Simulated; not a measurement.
# Yb2B2O6, PBE: a self-consistent calculation at fixed positions

Program: an electronic-structure code (development build), plane waves with its own PAW datasets. The cell is strained, with displaced atoms. It was generated, and needn't be a real material.

## Input

Lengths are in Å, energies in eV and positions fractional. Keys for the starting density, mixing and convergence are left out.

```yaml
crystal:
  lattice:
    - [2.289135, 4.264494, 0.036419]
    - [-2.399882, 4.328433, 0.044097]
    - [0.028435, -2.812968, 5.175892]
  atoms:
    - { symbol: Yb, position: [0.984997, 0.98712, 0.004745] }
    - { symbol: Yb, position: [0.477571, 0.530138, 0.501837] }
    - { symbol: B, position: [0.247255, 0.241098, 0.782101] }
    - { symbol: B, position: [0.721045, 0.761027, 0.24143] }
    - { symbol: O, position: [0.571128, 0.245981, 0.740468] }
    - { symbol: O, position: [0.957538, 0.562811, 0.76312] }
    - { symbol: O, position: [0.265883, 0.957881, 0.74967] }
    - { symbol: O, position: [0.469009, 0.727861, 0.221491] }
    - { symbol: O, position: [0.999879, 0.508451, 0.255211] }
    - { symbol: O, position: [0.768735, 0.019312, 0.248352] }
kpoints:
  mp_grid: { grid: [5, 5, 4], shift: [0.5, 0.0, 0.5] }
magnetization:
  spin_polarized: false
scf:
  occupations: { method: fermi_dirac }
  lower_state_search: "off"
hamiltonian:
  pseudopotentials: { kind: paw }
  xc: pbe
basis:
  ecutwfc: 420
```

## Result

- Free energy: -31315.4305 eV per cell, -3131.5430 eV per atom (its zero depends on the PAW datasets)
- Energy extrapolated to zero smearing: -31315.1809 eV per cell
- Valence electrons: 90
- k-points at the start of the run: 50
- Spin: not polarised

Electrons near each atom are the smooth valence density's integral over a sphere (radii in Å: Yb 1.40, B 1.15, O 0.95). The spheres may overlap, only waves up to 11 Å⁻¹ are summed, and the values aren't ionic charges.

| Atom | Electrons |
|---|---|
| Yb 1 | 22.60 |
| Yb 2 | 22.40 |
| B 3 | 4.58 |
| B 4 | 6.43 |
| O 5 | 5.75 |
| O 6 | 5.88 |
| O 7 | 6.03 |
| O 8 | 6.06 |
| O 9 | 6.03 |
| O 10 | 5.94 |

Long-wave Fourier components of the smooth valence density, as the integral over the cell of the density times exp(-iG·r), in electrons:

| h k l | d, Å | Re | Im |
|---|---|---|---|
| 0 0 1 | 5.202 | 1.50 | -0.40 |
| 1 1 -1 | 4.121 | -0.98 | 3.26 |
| 0 1 0 | 4.033 | 0.06 | 8.06 |
| 1 0 0 | 3.944 | 0.37 | 1.79 |
| 1 1 0 | 3.793 | 29.0 | 2.72 |
| 0 1 -1 | 3.654 | 26.2 | -1.12 |
| 1 0 -1 | 3.599 | 26.9 | 5.32 |
| 0 1 1 | 2.863 | 38.9 | -0.36 |
| 1 1 -2 | 2.861 | 38.2 | 4.74 |
| 1 0 1 | 2.826 | 38.0 | 2.21 |
| 0 0 2 | 2.601 | 3.71 | -2.07 |
| 1 1 1 | 2.548 | -0.20 | 2.31 |
| 0 1 -2 | 2.483 | -0.88 | 3.07 |
| 1 2 -1 | 2.473 | 17.9 | 1.59 |

This state isn't known to be the ground state.
